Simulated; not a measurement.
# H4Sb4S4, PBE: a self-consistent calculation at fixed positions

Program: an electronic-structure code (development build), plane waves with its own PAW datasets. The cell is a known structure type with other elements put in, then strained and with its atoms displaced. It was generated, and needn't be a real material.

## Input

Lengths are in Å, energies in eV and positions fractional. Keys for the starting density, mixing and convergence are left out.

```yaml
crystal:
  lattice:
    - [15.509672, -0.001749, -0.005093]
    - [-0.000394, 3.502689, -0.004184]
    - [-0.001162, -0.00424, 3.567504]
  atoms:
    - { symbol: H, position: [0.356831, 0.232702, 0.242678] }
    - { symbol: H, position: [0.146244, 0.750015, 0.715517] }
    - { symbol: H, position: [0.857188, 0.255212, 0.295648] }
    - { symbol: H, position: [0.64673, 0.785365, 0.730882] }
    - { symbol: Sb, position: [0.49668, 0.255199, 0.811586] }
    - { symbol: Sb, position: [0.006104, 0.739987, 0.277708] }
    - { symbol: Sb, position: [0.992026, 0.205202, 0.692532] }
    - { symbol: Sb, position: [0.507688, 0.749602, 0.203124] }
    - { symbol: S, position: [0.17619, 0.263785, 0.317682] }
    - { symbol: S, position: [0.323093, 0.749901, 0.778443] }
    - { symbol: S, position: [0.680571, 0.247584, 0.226666] }
    - { symbol: S, position: [0.807989, 0.781078, 0.715904] }
kpoints:
  mp_grid: { grid: [2, 5, 5], shift: [0.0, 0.5, 0.5] }
magnetization:
  spin_polarized: false
scf:
  occupations: { method: fermi_dirac }
  lower_state_search: "off"
hamiltonian:
  pseudopotentials: { kind: paw }
  xc: pbe
basis:
  ecutwfc: 420
```

## Result

- Free energy: -29585.3646 eV per cell, -2465.4471 eV per atom (its zero depends on the PAW datasets)
- Energy extrapolated to zero smearing: -29585.2128 eV per cell
- Valence electrons: 88
- k-points at the start of the run: 26
- Spin: not polarised

Electrons near each atom are the smooth valence density's integral over a sphere (radii in Å: H 0.66, Sb 1.40, S 1.32). The spheres may overlap, only waves up to 11 Å⁻¹ are summed, and the values aren't ionic charges.

| Atom | Electrons |
|---|---|
| H 1 | 0.44 |
| H 2 | 0.44 |
| H 3 | 0.45 |
| H 4 | 0.44 |
| Sb 5 | 13.85 |
| Sb 6 | 13.79 |
| Sb 7 | 13.79 |
| Sb 8 | 13.86 |
| S 9 | 4.90 |
| S 10 | 4.87 |
| S 11 | 4.87 |
| S 12 | 4.85 |

Long-wave Fourier components of the smooth valence density, as its integral over the cell times exp(-iG·r), in electrons:

| h k l | d, Å | Re | Im |
|---|---|---|---|
| 1 0 0 | 15.510 | -0.37 | 0.86 |
| 2 0 0 | 7.755 | 39.3 | -0.94 |
| 3 0 0 | 5.170 | 0.28 | -0.15 |
| 4 0 0 | 3.877 | 36.9 | -0.63 |
| 0 0 1 | 3.567 | 0.02 | -0.63 |
| 0 1 0 | 3.503 | 2.37 | 0.30 |
| 1 0 -1 | 3.477 | -13.2 | 0.74 |
| 1 0 1 | 3.476 | -13.3 | -0.17 |
| 1 -1 0 | 3.417 | 2.20 | 1.07 |
| 1 1 0 | 3.417 | 2.52 | 1.05 |
| 2 0 -1 | 3.242 | 10.8 | 1.59 |
| 2 0 1 | 3.240 | -6.82 | -0.84 |
| 2 -1 0 | 3.192 | 4.58 | 0.72 |
| 2 1 0 | 3.192 | -1.93 | 0.75 |

This state isn't known to be the ground state.
